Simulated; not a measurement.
# Se2Be2Cu2, r2SCAN +U with spin-orbit coupling: a self-consistent calculation at fixed positions

Program: an electronic-structure code (development build), plane waves with its own PAW datasets. The cell is a known structure type with other elements put in, at an estimated volume. It was generated, and needn't be a real material.

## Input

Lengths are in Å, energies in eV and positions fractional. Keys for the starting density, mixing and convergence are left out.

```yaml
crystal:
  lattice:
    - [3.773332, 0.0, 0.0]
    - [0.0, 3.773332, 0.0]
    - [0.0, 0.0, 6.276616]
  atoms:
    - { symbol: Se, position: [0.25, 0.25, 0.723] }
    - { symbol: Se, position: [0.75, 0.75, 0.277] }
    - { symbol: Be, position: [0.25, 0.25, 0.151] }
    - { symbol: Be, position: [0.75, 0.75, 0.849] }
    - { symbol: Cu, position: [0.75, 0.25, 0.5], spin: 1, spin_axis: [0.0, 0.0, 1.0] }
    - { symbol: Cu, position: [0.25, 0.75, 0.5], spin: -1, spin_axis: [0.0, 0.0, 1.0] }
kpoints:
  mp_grid: { grid: [5, 5, 3], shift: [0.0, 0.0, 0.0] }
magnetization:
  noncollinear: true
  spin_orbit: true
scf:
  occupations: { method: fermi_dirac }
hamiltonian:
  pseudopotentials: { kind: paw_fr }
  xc: r2scan
  hubbard:
    projectors: all-electron-ortho-atomic
    sites: [{ species: Cu, l: d, u_eff: 4.82 }]
basis:
  ecutwfc: 500
```

## Result

- Free energy: -24390.8863 eV per cell, -4065.1477 eV per atom (its zero depends on the PAW datasets)
- Energy extrapolated to zero smearing: -24390.8488 eV per cell
- Valence electrons: 74
- k-points at the start of the run: 15
- Spin: spinor wavefunctions, with every site's spin moment under 0.01 μB

Electrons near each atom are the smooth valence density's integral over a sphere (radii in Å: Se 1.40, Be 1.31, Cu 1.40). The spheres may overlap, only waves up to 11 Å⁻¹ are summed, and the values aren't ionic charges.

| Atom | Electrons |
|---|---|
| Se 1 | 15.27 |
| Se 2 | 15.27 |
| Be 3 | 1.26 |
| Be 4 | 1.26 |
| Cu 5 | 19.06 |
| Cu 6 | 19.06 |

Eigenvalues of the Hubbard occupation matrices (spin and orbital together):

- Cu 5 3d: 0.98 0.98 0.98 0.98 0.98 0.98 0.99 0.99 0.99 0.99
- Cu 6 3d: 0.98 0.98 0.98 0.98 0.98 0.98 0.99 0.99 0.99 0.99

Long-wave Fourier components of the smooth valence density, as its integral over the cell times exp(-iG·r), in electrons:

| h k l | d, Å | Re | Im |
|---|---|---|---|
| 0 0 1 | 6.277 | -38.7 | 0.00 |
| 0 1 1 | 3.234 | 21.6 | 0.00 |
| 0 1 -1 | 3.234 | -21.6 | 0.00 |
| 1 0 1 | 3.234 | 21.6 | 0.00 |
| 1 0 -1 | 3.234 | -21.6 | 0.00 |
| 0 0 2 | 3.138 | 8.31 | 0.00 |
| 1 1 0 | 2.668 | 7.05 | 0.00 |
| 1 -1 0 | 2.668 | -7.05 | 0.00 |
| 1 1 1 | 2.455 | -23.4 | 0.00 |
| 1 1 -1 | 2.455 | -23.4 | 0.00 |
| 1 -1 1 | 2.455 | 23.4 | 0.00 |
| 1 -1 -1 | 2.455 | 23.4 | 0.00 |
| 0 1 2 | 2.413 | -6.31 | 0.00 |
| 0 1 -2 | 2.413 | 6.31 | 0.00 |

This state isn't known to be the ground state.
